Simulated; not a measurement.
# Ce2Zn10, PBE +U: a self-consistent calculation at fixed positions

Program: an electronic-structure code (development build), plane waves with its own PAW datasets. The cell matches entry 1524410 of the Crystallography Open Database, at 1.023 times its volume per atom.

## Input

Lengths are in Å, energies in eV and positions fractional. Keys for the starting density, mixing and convergence are left out.

```yaml
crystal:
  lattice:
    - [2.73533463, 4.73774063, 0.0]
    - [8.20600389, -4.73774063, 0.0]
    - [0.0, 0.0, 4.31205607]
  atoms:
    - { symbol: Ce, position: [0.0, 0.0, 0.0] }
    - { symbol: Ce, position: [0.5, 0.5, 0.0] }
    - { symbol: Zn, position: [0.0, 0.3333, 0.0] }
    - { symbol: Zn, position: [0.5, 0.8333, 0.0] }
    - { symbol: Zn, position: [0.49995, 0.16665, 0.0] }
    - { symbol: Zn, position: [0.99995, 0.66665, 0.0] }
    - { symbol: Zn, position: [0.25, 0.25, 0.5] }
    - { symbol: Zn, position: [0.75, 0.75, 0.5] }
    - { symbol: Zn, position: [0.0, 0.5, 0.5] }
    - { symbol: Zn, position: [0.5, 0.0, 0.5] }
    - { symbol: Zn, position: [0.25, 0.75, 0.5] }
    - { symbol: Zn, position: [0.75, 0.25, 0.5] }
kpoints:
  mp_grid: { grid: [4, 2, 4], shift: [0.5, 0.0, 0.0] }
magnetization:
  spin_polarized: true
scf:
  occupations: { method: gaussian, width: 0.0573 }
hamiltonian:
  pseudopotentials: { kind: paw }
  xc: pbe
  hubbard:
    projectors: all-electron-ortho-atomic
    sites: [{ species: Ce, l: f, u_eff: 6.44 }]
basis:
  ecutwfc: 420
```

## Result

- Free energy: -46343.4793 eV per cell, -3861.9566 eV per atom (its zero depends on the PAW datasets)
- Energy extrapolated to zero smearing: -46343.4736 eV per cell
- Valence electrons: 144
- k-points at the start of the run: 12
- Spin: collinear
- Total spin moment of the cell: about 2.4 μB

Electrons near each atom are the smooth valence density's integral over a sphere (radii in Å: Ce 1.40, Zn 1.40). The spheres may overlap, only waves up to 11 Å⁻¹ are summed, and the values aren't ionic charges. The spin moments are the program's own, from other spheres that don't overlap.

| Atom | Electrons | Spin moment, μB |
|---|---|---|
| Ce 1 | 9.23 | 1.04 |
| Ce 2 | 9.23 | 1.04 |
| Zn 3 | 11.40 | 0.01 |
| Zn 4 | 11.40 | 0.01 |
| Zn 5 | 11.40 | 0.01 |
| Zn 6 | 11.40 | 0.01 |
| Zn 7 | 11.32 | 0.01 |
| Zn 8 | 11.32 | 0.01 |
| Zn 9 | 11.33 | 0.00 |
| Zn 10 | 11.33 | 0.00 |
| Zn 11 | 11.32 | 0.01 |
| Zn 12 | 11.32 | 0.01 |

Long-wave Fourier components of the smooth valence density, as its integral over the cell times exp(-iG·r), in electrons:

| h k l | d, Å | Re | Im |
|---|---|---|---|
| 1 -1 0 | 4.738 | -25.2 | 0.00 |
| 1 1 0 | 4.738 | -25.2 | -0.01 |
| 0 2 0 | 4.738 | -25.2 | -0.01 |
| 0 0 1 | 4.312 | -5.57 | 0.00 |
| 1 -1 1 | 3.189 | 9.96 | 0.00 |
| 1 -1 -1 | 3.189 | 9.96 | 0.00 |
| 0 2 1 | 3.189 | 9.96 | -0.01 |
| 0 2 -1 | 3.189 | 9.96 | -0.01 |
| 1 1 1 | 3.189 | 9.95 | -0.01 |
| 1 1 -1 | 3.189 | 9.95 | -0.01 |
| 1 -3 0 | 2.735 | 23.5 | -0.01 |
| 2 0 0 | 2.735 | 23.5 | 0.01 |
| 1 3 0 | 2.735 | 23.5 | 0.02 |
| 2 -2 0 | 2.369 | 34.4 | 0.00 |

This state isn't known to be the ground state. An open f shell has many self-consistent states, and a run often ends in a higher one.
